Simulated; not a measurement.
# SbRb2K3O6, PBE: a self-consistent calculation at fixed positions

Program: an electronic-structure code (development build), plane waves with its own PAW datasets. The cell is a known structure type with other elements put in, then strained and with its atoms displaced. It was generated, and needn't be a real material.

## Input

Lengths are in Å, energies in eV and positions fractional. Keys for the starting density, mixing and convergence are left out.

```yaml
crystal:
  lattice:
    - [3.114031, 5.601717, 0.192532]
    - [3.3156, -5.718195, 0.006813]
    - [1.948693, -0.147188, -6.428874]
  atoms:
    - { symbol: Sb, position: [0.947583, 0.014594, 0.026144] }
    - { symbol: Rb, position: [0.674493, 0.355271, 0.008246] }
    - { symbol: Rb, position: [0.306772, 0.647523, 0.007137] }
    - { symbol: K, position: [0.491175, 0.465088, 0.516741] }
    - { symbol: K, position: [0.844271, 0.206763, 0.477539] }
    - { symbol: K, position: [0.139192, 0.832414, 0.484853] }
    - { symbol: O, position: [0.592853, 0.911925, 0.188447] }
    - { symbol: O, position: [0.069824, 0.368514, 0.795176] }
    - { symbol: O, position: [0.408926, 0.094322, 0.772462] }
    - { symbol: O, position: [0.895487, 0.607009, 0.200314] }
    - { symbol: O, position: [0.759627, 0.746214, 0.832073] }
    - { symbol: O, position: [0.23254, 0.296376, 0.187914] }
kpoints:
  mp_grid: { grid: [4, 3, 3], shift: [0.0, 0.5, 0.0] }
magnetization:
  spin_polarized: false
scf:
  occupations: { method: fermi_dirac, width: 0.0885 }
  lower_state_search: "off"
hamiltonian:
  pseudopotentials: { kind: paw }
  xc: pbe
basis:
  ecutwfc: 420
```

## Result

- Free energy: -21030.9539 eV per cell, -1752.5795 eV per atom (its zero depends on the PAW datasets)
- Energy extrapolated to zero smearing: -21030.7809 eV per cell
- Valence electrons: 96
- k-points at the start of the run: 19
- Spin: not polarised

Electrons near each atom are the smooth valence density's integral over a sphere (radii in Å: Sb 1.40, Rb 1.40, K 1.40, O 0.95). The spheres may overlap, only waves up to 11 Å⁻¹ are summed, and the values aren't ionic charges.

| Atom | Electrons |
|---|---|
| Sb 1 | 12.77 |
| Rb 2 | 7.65 |
| Rb 3 | 7.69 |
| K 4 | 7.87 |
| K 5 | 7.86 |
| K 6 | 7.83 |
| O 7 | 5.52 |
| O 8 | 5.48 |
| O 9 | 5.37 |
| O 10 | 5.46 |
| O 11 | 5.46 |
| O 12 | 5.48 |

Long-wave Fourier components of the smooth valence density, as its integral over the cell times exp(-iG·r), in electrons:

| h k l | d, Å | Re | Im |
|---|---|---|---|
| 0 0 1 | 6.483 | 16.3 | -3.66 |
| 1 -1 0 | 5.655 | 7.61 | 3.69 |
| 0 1 0 | 5.502 | 1.69 | -3.93 |
| 1 0 0 | 5.386 | 8.42 | 4.76 |
| 0 1 1 | 4.823 | 7.22 | 1.79 |
| 1 0 1 | 4.646 | 7.29 | 1.84 |
| 1 -1 -1 | 4.337 | 3.86 | 7.95 |
| 1 -1 1 | 4.190 | 9.23 | 7.51 |
| 1 0 -1 | 3.774 | 2.45 | 7.27 |
| 0 1 -1 | 3.762 | 1.52 | 2.78 |
| 1 -2 0 | 3.259 | -4.60 | 3.31 |
| 0 0 2 | 3.242 | 12.0 | -3.91 |
| 2 -1 0 | 3.187 | 3.92 | 6.34 |
| 0 1 2 | 3.154 | 0.82 | -1.10 |

This state isn't known to be the ground state.
